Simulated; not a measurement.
# Si4O8, a composed functional: a self-consistent calculation at fixed positions

Program: an electronic-structure code (development build), plane waves with its own PAW datasets. The cell matches entry 9009686 of the Crystallography Open Database, at 1.046 times its volume per atom.

## Input

Lengths are in Å, energies in eV and positions fractional. Keys for the starting density, mixing and convergence are left out.

```yaml
crystal:
  lattice:
    - [5.0467515, 0.0, 0.0]
    - [0.0, 5.0467515, 0.0]
    - [0.0, 0.0, 7.03351204]
  atoms:
    - { symbol: Si, position: [0.3005, 0.3005, 0.0] }
    - { symbol: Si, position: [0.1995, 0.8005, 0.25] }
    - { symbol: Si, position: [0.6995, 0.6995, 0.5] }
    - { symbol: Si, position: [0.8005, 0.1995, 0.75] }
    - { symbol: O, position: [0.2392, 0.1037, 0.1786] }
    - { symbol: O, position: [0.3963, 0.7392, 0.4286] }
    - { symbol: O, position: [0.7608, 0.8963, 0.6786] }
    - { symbol: O, position: [0.6037, 0.2608, 0.9286] }
    - { symbol: O, position: [0.7392, 0.3963, 0.5714] }
    - { symbol: O, position: [0.8963, 0.7608, 0.3214] }
    - { symbol: O, position: [0.2608, 0.6037, 0.0714] }
    - { symbol: O, position: [0.1037, 0.2392, 0.8214] }
kpoints:
  mp_grid: { grid: [4, 4, 3], shift: [0.0, 0.0, 0.0] }
magnetization:
  spin_polarized: false
scf:
  occupations: { method: fermi_dirac, width: 0.1256 }
  lower_state_search: "off"
hamiltonian:
  pseudopotentials: { kind: paw }
  xc: { exchange: { b88: 0.69, slater: 0.31 }, correlation: pbe }
basis:
  ecutwfc: 420
```

## Result

- Free energy: -7009.2397 eV per cell, -584.1033 eV per atom (its zero depends on the PAW datasets)
- Energy extrapolated to zero smearing: -7009.2397 eV per cell
- Valence electrons: 64
- k-points at the start of the run: 12
- Spin: not polarised

Electrons near each atom are the smooth valence density's integral over a sphere (radii in Å: Si 1.40, O 0.95). The spheres may overlap, only waves up to 11 Å⁻¹ are summed, and the values aren't ionic charges.

| Atom | Electrons |
|---|---|
| Si 1 | 7.14 |
| Si 2 | 7.14 |
| Si 3 | 7.14 |
| Si 4 | 7.14 |
| O 5 | 5.95 |
| O 6 | 5.95 |
| O 7 | 5.95 |
| O 8 | 5.95 |
| O 9 | 5.95 |
| O 10 | 5.95 |
| O 11 | 5.95 |
| O 12 | 5.95 |

Long-wave Fourier components of the smooth valence density, as its integral over the cell times exp(-iG·r), in electrons:

| h k l | d, Å | Re | Im |
|---|---|---|---|
| 0 1 1 | 4.100 | 14.2 | -14.2 |
| 0 1 -1 | 4.100 | -14.2 | -14.2 |
| 1 0 1 | 4.100 | -14.2 | -14.2 |
| 1 0 -1 | 4.100 | 14.2 | -14.2 |
| 1 1 0 | 3.569 | 2.60 | 0.00 |
| 1 -1 0 | 3.569 | 2.60 | 0.00 |
| 1 1 1 | 3.182 | 0.00 | 7.07 |
| 1 1 -1 | 3.182 | 0.00 | 7.07 |
| 1 -1 1 | 3.182 | -7.07 | 0.00 |
| 1 -1 -1 | 3.182 | 7.07 | 0.00 |
| 0 1 2 | 2.885 | -10.5 | 0.00 |
| 0 1 -2 | 2.885 | -10.5 | 0.00 |
| 1 0 2 | 2.885 | -10.5 | 0.00 |
| 1 0 -2 | 2.885 | -10.5 | 0.00 |

This state isn't known to be the ground state.
